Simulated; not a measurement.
# CsSe2Mn2, r2SCAN0: a self-consistent calculation at fixed positions

Program: an electronic-structure code (development build), plane waves with its own PAW datasets. The cell is a known structure type with other elements put in, at an estimated volume. It was generated, and needn't be a real material.

## Input

Lengths are in Å, energies in eV and positions fractional. Keys for the starting density, mixing and convergence are left out.

```yaml
crystal:
  lattice:
    - [0.0, 4.126503, 0.0]
    - [4.126503, 0.0, 0.0]
    - [2.063251, 2.063251, -7.237643]
  atoms:
    - { symbol: Cs, position: [0.0, 0.0, 0.0] }
    - { symbol: Se, position: [0.3537, 0.3537, 0.2926] }
    - { symbol: Se, position: [0.6463, 0.6463, 0.7074] }
    - { symbol: Mn, position: [0.75, 0.25, 0.5], spin: 4.5 }
    - { symbol: Mn, position: [0.25, 0.75, 0.5], spin: 4.5 }
kpoints:
  mp_grid: { grid: [3, 3, 2], shift: [0, 0, 0] }
magnetization:
  spin_polarized: true
scf:
  occupations: { method: fermi_dirac }
hamiltonian:
  pseudopotentials: { kind: paw }
  xc: r2scan0
basis:
  ecutwfc: 500
```

## Result

The hybrid ran on the mesh above. Its free energy and density were then corrected to a 5×5×3 mesh, by adding the change that an r2SCAN run showed between the two meshes.

- Free energy: -24451.4260 eV per cell, -4890.2852 eV per atom (its zero depends on the PAW datasets)
- Valence electrons: 71
- k-points at the start of the run: 8
- Spin: collinear
- Total spin moment of the cell: about 9.0 μB

Electrons near each atom are the smooth valence density's integral over a sphere (radii in Å: Cs 1.40, Se 1.40, Mn 1.40). The spheres may overlap, only waves up to 11 Å⁻¹ are summed, and the values aren't ionic charges. The spin moments are the program's own, from other spheres that don't overlap.

| Atom | Electrons | Spin moment, μB |
|---|---|---|
| Cs 1 | 6.72 | -0.01 |
| Se 2 | 15.26 | 0.07 |
| Se 3 | 15.26 | 0.07 |
| Mn 4 | 14.18 | 4.25 |
| Mn 5 | 14.18 | 4.25 |

Long-wave Fourier components of the smooth valence density, as its integral over the cell times exp(-iG·r), in electrons:

| h k l | d, Å | Re | Im |
|---|---|---|---|
| 0 0 1 | 7.238 | -28.4 | 0.00 |
| 0 1 0 | 3.968 | -10.8 | 0.00 |
| 0 1 1 | 3.968 | -10.8 | 0.00 |
| 1 0 0 | 3.968 | -10.8 | 0.00 |
| 1 0 1 | 3.968 | -10.8 | 0.00 |
| 0 0 2 | 3.619 | 5.85 | 0.00 |
| 0 1 2 | 3.136 | 24.0 | 0.00 |
| 0 1 -1 | 3.136 | 24.0 | 0.00 |
| 1 0 2 | 3.136 | 24.0 | 0.00 |
| 1 0 -1 | 3.136 | 24.0 | 0.00 |
| 1 1 1 | 2.918 | 4.02 | 0.00 |
| 1 -1 0 | 2.918 | 4.02 | 0.00 |
| 1 1 0 | 2.706 | 16.4 | 0.00 |
| 1 1 2 | 2.706 | 16.4 | 0.00 |

This state isn't known to be the ground state.
